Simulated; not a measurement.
# Co2S8Lu4, PBEsol: a self-consistent calculation at fixed positions

Program: an electronic-structure code (development build), plane waves with its own PAW datasets. The cell is a known structure type with other elements put in, at an estimated volume. It was generated, and needn't be a real material.

## Input

Lengths are in Å, energies in eV and positions fractional. Keys for the starting density, mixing and convergence are left out.

```yaml
crystal:
  lattice:
    - [0.0, 5.474471, 5.474471]
    - [5.474471, 0.0, 5.474471]
    - [5.474471, 5.474471, 0.0]
  atoms:
    - { symbol: Co, position: [0.0, 0.0, 0.0] }
    - { symbol: Co, position: [0.25, 0.25, 0.25] }
    - { symbol: S, position: [0.376, 0.376, 0.376] }
    - { symbol: S, position: [0.378, 0.874, 0.874] }
    - { symbol: S, position: [0.376, 0.376, 0.872] }
    - { symbol: S, position: [0.874, 0.378, 0.874] }
    - { symbol: S, position: [0.872, 0.376, 0.376] }
    - { symbol: S, position: [0.874, 0.874, 0.874] }
    - { symbol: S, position: [0.376, 0.872, 0.376] }
    - { symbol: S, position: [0.874, 0.874, 0.378] }
    - { symbol: Lu, position: [0.625, 0.625, 0.625] }
    - { symbol: Lu, position: [0.125, 0.625, 0.625] }
    - { symbol: Lu, position: [0.625, 0.625, 0.125] }
    - { symbol: Lu, position: [0.625, 0.125, 0.625] }
kpoints:
  mp_grid: { grid: [3, 3, 3], shift: [0.0, 0.0, 0.0] }
magnetization:
  spin_polarized: false
scf:
  occupations: { method: fermi_dirac }
  lower_state_search: "off"
hamiltonian:
  pseudopotentials: { kind: paw }
  xc: pbesol
basis:
  ecutwfc: 420
```

## Result

- Free energy: -75728.3261 eV per cell, -5409.1662 eV per atom (its zero depends on the PAW datasets)
- Energy extrapolated to zero smearing: -75728.0000 eV per cell
- Valence electrons: 182
- k-points at the start of the run: 4
- Spin: not polarised

Electrons near each atom are the smooth valence density's integral over a sphere (radii in Å: Co 1.39, S 1.32, Lu 1.40). The spheres may overlap, only waves up to 11 Å⁻¹ are summed, and the values aren't ionic charges.

| Atom | Electrons |
|---|---|
| Co 1 | 16.28 |
| Co 2 | 16.28 |
| S 3 | 5.34 |
| S 4 | 5.34 |
| S 5 | 5.34 |
| S 6 | 5.34 |
| S 7 | 5.34 |
| S 8 | 5.34 |
| S 9 | 5.34 |
| S 10 | 5.34 |
| Lu 11 | 22.85 |
| Lu 12 | 22.85 |
| Lu 13 | 22.85 |
| Lu 14 | 22.85 |

Long-wave Fourier components of the smooth valence density, as its integral over the cell times exp(-iG·r), in electrons:

| h k l | d, Å | Re | Im |
|---|---|---|---|
| 0 0 1 | 6.321 | -16.3 | 16.3 |
| 0 1 0 | 6.321 | -16.3 | 16.3 |
| 1 0 0 | 6.321 | -16.3 | 16.3 |
| 1 1 1 | 6.321 | -16.3 | -16.3 |
| 0 1 -1 | 3.871 | 27.7 | 0.00 |
| 1 0 -1 | 3.871 | 27.7 | 0.00 |
| 1 1 2 | 3.871 | 27.7 | 0.00 |
| 1 2 1 | 3.871 | 27.7 | 0.00 |
| 1 -1 0 | 3.871 | 27.7 | 0.00 |
| 2 1 1 | 3.871 | 27.7 | 0.00 |
| 0 1 2 | 3.301 | 38.5 | 38.5 |
| 0 2 1 | 3.301 | 38.5 | 38.5 |
| 1 0 2 | 3.301 | 38.5 | 38.5 |
| 1 1 -1 | 3.301 | 38.5 | -38.5 |

This state isn't known to be the ground state.
